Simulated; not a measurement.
# Ag2Fe2S3, PBE: a self-consistent calculation at fixed positions

Program: an electronic-structure code (development build), plane waves with its own PAW datasets. The cell is a crystal's, with a point defect. It was generated, and needn't be a real material.

## Input

Lengths are in Å, energies in eV and positions fractional. Keys for the starting density, mixing and convergence are left out.

```yaml
crystal:
  lattice:
    - [-0.084722, 5.349645, -0.041056]
    - [5.494197, -0.084722, 0.024055]
    - [2.680741, 2.673418, -5.218375]
  atoms:
    - { symbol: Ag, position: [0.983486, 0.975114, 0.036104] }
    - { symbol: Ag, position: [0.750459, 0.262457, 0.50349] }
    - { symbol: Fe, position: [0.449321, 0.508528, 0.030582] }
    - { symbol: Fe, position: [0.297858, 0.772707, 0.495072] }
    - { symbol: S, position: [0.385264, 0.38202, 0.749426] }
    - { symbol: S, position: [0.592309, 0.140494, 0.238096] }
    - { symbol: S, position: [0.182094, 0.677034, 0.217373] }
kpoints:
  mp_grid: { grid: [4, 4, 4], shift: [0.0, 0.0, 0.5] }
magnetization:
  spin_polarized: false
scf:
  occupations: { method: fermi_dirac }
  lower_state_search: "off"
hamiltonian:
  pseudopotentials: { kind: paw }
  xc: pbe
basis:
  ecutwfc: 420
```

## Result

- Free energy: -26845.2061 eV per cell, -3835.0294 eV per atom (its zero depends on the PAW datasets)
- Energy extrapolated to zero smearing: -26845.0548 eV per cell
- Valence electrons: 88
- k-points at the start of the run: 32
- Spin: not polarised

Electrons near each atom are the smooth valence density's integral over a sphere (radii in Å: Ag 1.40, Fe 1.40, S 1.32). The spheres may overlap, only waves up to 11 Å⁻¹ are summed, and the values aren't ionic charges.

| Atom | Electrons |
|---|---|
| Ag 1 | 18.25 |
| Ag 2 | 18.10 |
| Fe 3 | 15.88 |
| Fe 4 | 15.70 |
| S 5 | 5.49 |
| S 6 | 5.60 |
| S 7 | 5.79 |

Long-wave Fourier components of the smooth valence density, as its integral over the cell times exp(-iG·r), in electrons:

| h k l | d, Å | Re | Im |
|---|---|---|---|
| 0 0 1 | 5.209 | 0.58 | -10.9 |
| 0 1 0 | 4.876 | 0.28 | -1.47 |
| 0 1 1 | 4.841 | 5.85 | 0.87 |
| 1 0 1 | 4.787 | 6.88 | -8.37 |
| 1 0 0 | 4.728 | -6.45 | -4.36 |
| 1 -1 0 | 3.892 | -4.17 | 3.85 |
| 1 1 1 | 3.773 | 4.18 | 7.43 |
| 1 -1 1 | 3.144 | 47.1 | 5.92 |
| 1 -1 -1 | 3.092 | 46.5 | -0.51 |
| 1 1 2 | 3.063 | 47.1 | -17.6 |
| 1 1 0 | 3.049 | 48.1 | 7.67 |
| 0 1 -1 | 2.947 | -3.02 | 7.04 |
| 1 0 2 | 2.933 | 0.61 | 0.20 |
| 0 1 2 | 2.924 | 2.79 | 1.88 |

This state isn't known to be the ground state.
